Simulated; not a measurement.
# K4Br4, a composed functional: a self-consistent calculation at fixed positions

Program: an electronic-structure code (development build), plane waves with its own PAW datasets. The cell is a known structure type with other elements put in, at an estimated volume. It was generated, and needn't be a real material.

## Input

Lengths are in Å, energies in eV and positions fractional. Keys for the starting density, mixing and convergence are left out.

```yaml
crystal:
  lattice:
    - [8.790393, 0.0, 0.0]
    - [0.0, 5.000127, 0.0]
    - [0.0, 0.0, 6.068207]
  atoms:
    - { symbol: K, position: [0.803, 0.25, 0.035] }
    - { symbol: K, position: [0.697, 0.25, 0.535] }
    - { symbol: K, position: [0.303, 0.75, 0.465] }
    - { symbol: K, position: [0.197, 0.75, 0.965] }
    - { symbol: Br, position: [0.083, 0.25, 0.25] }
    - { symbol: Br, position: [0.417, 0.25, 0.75] }
    - { symbol: Br, position: [0.583, 0.75, 0.25] }
    - { symbol: Br, position: [0.917, 0.75, 0.75] }
kpoints:
  mp_grid: { grid: [1, 2, 2], shift: [0, 0, 0] }
magnetization:
  spin_polarized: false
scf:
  occupations: { method: fermi_dirac, width: 0.095 }
hamiltonian:
  pseudopotentials: { kind: paw }
  xc:
    exchange: hjs_pbesol
    correlation: pbesol
    exx: { coeff: 0.336, omega: 0.214 }
total_charge: -1
basis:
  ecutwfc: 420
```

## Result

The hybrid ran on the mesh above. Its free energy and density were then corrected to a 2×4×3 mesh, by adding the change that a PBEsol run showed between the two meshes.

- Free energy: -17135.4590 eV per cell, -2141.9324 eV per atom (its zero depends on the PAW datasets)
- Valence electrons: 65
- k-points at the start of the run: 4
- Spin: not polarised

Electrons near each atom are the smooth valence density's integral over a sphere (radii in Å: K 1.40, Br 1.40). The spheres may overlap, only waves up to 11 Å⁻¹ are summed, and the values aren't ionic charges.

| Atom | Electrons |
|---|---|
| K 1 | 7.91 |
| K 2 | 7.91 |
| K 3 | 7.91 |
| K 4 | 7.91 |
| Br 5 | 6.17 |
| Br 6 | 6.17 |
| Br 7 | 6.17 |
| Br 8 | 6.17 |

Long-wave Fourier components of the smooth valence density, as its integral over the cell times exp(-iG·r), in electrons:

| h k l | d, Å | Re | Im |
|---|---|---|---|
| 1 0 1 | 4.994 | 8.85 | 0.00 |
| 1 0 -1 | 4.994 | 8.85 | 0.00 |
| 2 0 0 | 4.395 | -10.8 | 0.00 |
| 1 1 0 | 4.346 | 15.0 | 0.00 |
| 1 -1 0 | 4.346 | -15.0 | 0.00 |
| 2 0 1 | 3.560 | -10.1 | 0.00 |
| 2 0 -1 | 3.560 | 10.1 | 0.00 |
| 1 1 1 | 3.533 | -14.7 | 0.00 |
| 1 1 -1 | 3.533 | 14.7 | 0.00 |
| 1 -1 1 | 3.533 | 14.7 | 0.00 |
| 1 -1 -1 | 3.533 | -14.7 | 0.00 |
| 0 0 2 | 3.034 | 6.61 | 0.00 |
| 2 1 1 | 2.900 | 11.7 | 0.00 |
| 2 1 -1 | 2.900 | 11.7 | 0.00 |

This state isn't known to be the ground state.
